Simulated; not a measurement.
# MgCl2O2H4, PBE: a self-consistent calculation at fixed positions

Program: an electronic-structure code (development build), plane waves with its own PAW datasets. The cell matches entry 2102790 of the Crystallography Open Database, at 1.016 times its volume per atom.

## Input

Lengths are in Å, energies in eV and positions fractional. Keys for the starting density, mixing and convergence are left out.

```yaml
crystal:
  lattice:
    - [3.733918, 4.309848, 0.0]
    - [3.733918, -4.309848, 0.0]
    - [0.547568, 0.0, -3.629198]
  atoms:
    - { symbol: Mg, position: [0.0, 0.0, 0.0] }
    - { symbol: Cl, position: [0.23723, 0.23723, 0.4412] }
    - { symbol: Cl, position: [0.76277, 0.76277, 0.5588] }
    - { symbol: O, position: [0.2342, 0.7658, 0.0] }
    - { symbol: O, position: [0.7658, 0.2342, 0.0] }
    - { symbol: H, position: [0.40955, 0.80195, 0.977] }
    - { symbol: H, position: [0.19805, 0.59045, 0.023] }
    - { symbol: H, position: [0.59045, 0.19805, 0.023] }
    - { symbol: H, position: [0.80195, 0.40955, 0.977] }
kpoints:
  mp_grid: { grid: [3, 3, 5], shift: [0.0, 0.0, 0.5] }
magnetization:
  spin_polarized: false
scf:
  occupations: { method: fermi_dirac }
  lower_state_search: "off"
hamiltonian:
  pseudopotentials: { kind: paw }
  xc: pbe
basis:
  ecutwfc: 420
```

## Result

- Free energy: -5287.8622 eV per cell, -587.5402 eV per atom (its zero depends on the PAW datasets)
- Energy extrapolated to zero smearing: -5287.8622 eV per cell
- Valence electrons: 40
- k-points at the start of the run: 16
- Spin: not polarised

Electrons near each atom are the smooth valence density's integral over a sphere (radii in Å: Mg 1.40, Cl 1.28, O 0.95, H 0.66). The spheres may overlap, only waves up to 11 Å⁻¹ are summed, and the values aren't ionic charges.

| Atom | Electrons |
|---|---|
| Mg 1 | 9.26 |
| Cl 2 | 6.26 |
| Cl 3 | 6.26 |
| O 4 | 6.00 |
| O 5 | 6.00 |
| H 6 | 0.99 |
| H 7 | 0.99 |
| H 8 | 0.99 |
| H 9 | 0.99 |

Long-wave Fourier components of the smooth valence density, as its integral over the cell times exp(-iG·r), in electrons:

| h k l | d, Å | Re | Im |
|---|---|---|---|
| 0 1 0 | 5.608 | 9.92 | 0.00 |
| 1 0 0 | 5.608 | 9.92 | 0.00 |
| 1 -1 0 | 4.310 | 5.79 | 0.00 |
| 1 1 0 | 3.692 | 9.55 | 0.00 |
| 0 0 1 | 3.629 | 11.3 | 0.00 |
| 0 1 1 | 3.218 | 4.18 | 0.00 |
| 1 0 1 | 3.218 | 4.18 | 0.00 |
| 0 1 -1 | 2.901 | 9.34 | 0.00 |
| 1 0 -1 | 2.901 | 9.34 | 0.00 |
| 1 1 1 | 2.806 | 21.8 | 0.00 |
| 0 2 0 | 2.804 | -8.41 | 0.00 |
| 2 0 0 | 2.804 | -8.41 | 0.00 |
| 1 -1 1 | 2.776 | -8.72 | 0.00 |
| 1 -1 -1 | 2.776 | -8.72 | 0.00 |

This state isn't known to be the ground state.
